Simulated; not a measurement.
# Mo4N2, PBE: a self-consistent calculation at fixed positions

Program: an electronic-structure code (development build), plane waves with its own PAW datasets. The cell matches entry 1541975 of the Crystallography Open Database, at 1.048 times its volume per atom.

## Input

Lengths are in Å, energies in eV and positions fractional. Keys for the starting density, mixing and convergence are left out.

```yaml
crystal:
  lattice:
    - [0.0, 4.266804, 0.0]
    - [4.266804, 0.0, 0.0]
    - [2.133402, 2.133402, -4.063623]
  atoms:
    - { symbol: Mo, position: [0.258, 0.258, 0.484] }
    - { symbol: Mo, position: [0.008, 0.508, 0.984] }
    - { symbol: Mo, position: [0.492, 0.992, 0.016] }
    - { symbol: Mo, position: [0.742, 0.742, 0.516] }
    - { symbol: "N", position: [0.0, 0.0, 0.0] }
    - { symbol: "N", position: [0.75, 0.25, 0.5] }
kpoints:
  mp_grid: { grid: [5, 5, 5], shift: [0.0, 0.0, 0.5] }
magnetization:
  spin_polarized: false
scf:
  occupations: { method: cold, width: 0.1689 }
  lower_state_search: "off"
hamiltonian:
  pseudopotentials: { kind: paw }
  xc: pbe
basis:
  ecutwfc: 420
```

## Result

- Free energy: -20593.6859 eV per cell, -3432.2810 eV per atom (its zero depends on the PAW datasets)
- Energy extrapolated to zero smearing: -20593.6815 eV per cell
- Valence electrons: 66
- k-points at the start of the run: 18
- Spin: not polarised

Electrons near each atom are the smooth valence density's integral over a sphere (radii in Å: Mo 1.40, N 1.02). The spheres may overlap, only waves up to 11 Å⁻¹ are summed, and the values aren't ionic charges.

| Atom | Electrons |
|---|---|
| Mo 1 | 12.93 |
| Mo 2 | 12.93 |
| Mo 3 | 12.93 |
| Mo 4 | 12.93 |
| N 5 | 5.15 |
| N 6 | 5.15 |

Long-wave Fourier components of the smooth valence density, as its integral over the cell times exp(-iG·r), in electrons:

| h k l | d, Å | Re | Im |
|---|---|---|---|
| 0 1 0 | 3.778 | 2.79 | -2.79 |
| 0 1 1 | 3.778 | 2.79 | 2.79 |
| 1 0 0 | 3.778 | 2.79 | 2.79 |
| 1 0 1 | 3.778 | 2.79 | -2.79 |
| 1 1 0 | 2.422 | -18.0 | 0.00 |
| 1 1 2 | 2.422 | -18.0 | 0.00 |
| 1 -1 1 | 2.422 | -18.0 | 0.00 |
| 1 -1 -1 | 2.422 | -18.0 | 0.00 |
| 0 1 2 | 2.287 | 4.07 | -4.07 |
| 0 1 -1 | 2.287 | 4.07 | 4.07 |
| 1 0 2 | 2.287 | 4.07 | 4.07 |
| 1 0 -1 | 2.287 | 4.07 | -4.07 |
| 0 2 1 | 2.133 | 24.0 | 0.00 |
| 2 0 1 | 2.133 | 24.0 | 0.00 |

This state isn't known to be the ground state.
